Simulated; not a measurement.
# Ni2, PBEsol: a self-consistent calculation at fixed positions

Program: an electronic-structure code (development build), plane waves with its own PAW datasets. The cell is a known structure type with other elements put in, at an estimated volume. It was generated, and needn't be a real material.

## Input

Lengths are in Å, energies in eV and positions fractional. Keys for the starting density, mixing and convergence are left out.

```yaml
crystal:
  lattice:
    - [2.79889634, 0.0, 0.0]
    - [0.0, 2.79889634, 0.0]
    - [0.0, 0.0, 2.79889634]
  atoms:
    - { symbol: Ni, position: [0.0, 0.0, 0.0], spin: 1.87, spin_axis: [0.0, 0.0, 1.0] }
    - { symbol: Ni, position: [0.5, 0.5, 0.5], spin: 1.87, spin_axis: [0.86603, 0.0, -0.5] }
kpoints:
  mp_grid: { grid: [6, 6, 6], shift: [0.0, 0.0, 0.0] }
magnetization:
  noncollinear: true
  spin_orbit: false
scf:
  occupations: { method: fermi_dirac }
hamiltonian:
  pseudopotentials: { kind: paw }
  xc: pbesol
basis:
  ecutwfc: 420
```

## Result

The moments were held by a constraint that the input above leaves out: spin_locking {"lock_directions": true}.

- Free energy: -11609.7414 eV per cell, -5804.8707 eV per atom (its zero depends on the PAW datasets)
- Energy extrapolated to zero smearing: -11609.6823 eV per cell
- Valence electrons: 36
- k-points at the start of the run: 20
- Spin: spinor wavefunctions, with every site's spin moment under 0.01 μB

Electrons near each atom are the smooth valence density's integral over a sphere (radii in Å: Ni 1.38). The spheres may overlap, only waves up to 11 Å⁻¹ are summed, and the values aren't ionic charges.

| Atom | Electrons |
|---|---|
| Ni 1 | 17.90 |
| Ni 2 | 17.90 |

Long-wave Fourier components of the smooth valence density, as its integral over the cell times exp(-iG·r), in electrons:

| h k l | d, Å | Re | Im |
|---|---|---|---|
| 0 1 1 | 1.979 | 20.7 | 0.00 |
| 0 1 -1 | 1.979 | 20.7 | 0.00 |
| 1 0 1 | 1.979 | 20.7 | 0.00 |
| 1 0 -1 | 1.979 | 20.7 | 0.00 |
| 1 1 0 | 1.979 | 20.7 | 0.00 |
| 1 -1 0 | 1.979 | 20.7 | 0.00 |
| 0 0 2 | 1.399 | 14.3 | 0.00 |
| 0 2 0 | 1.399 | 14.3 | 0.00 |
| 2 0 0 | 1.399 | 14.3 | 0.00 |
| 1 1 2 | 1.143 | 10.3 | 0.00 |
| 1 1 -2 | 1.143 | 10.3 | 0.00 |
| 1 2 1 | 1.143 | 10.3 | 0.00 |
| 1 2 -1 | 1.143 | 10.3 | 0.00 |
| 1 -2 1 | 1.143 | 10.3 | 0.00 |
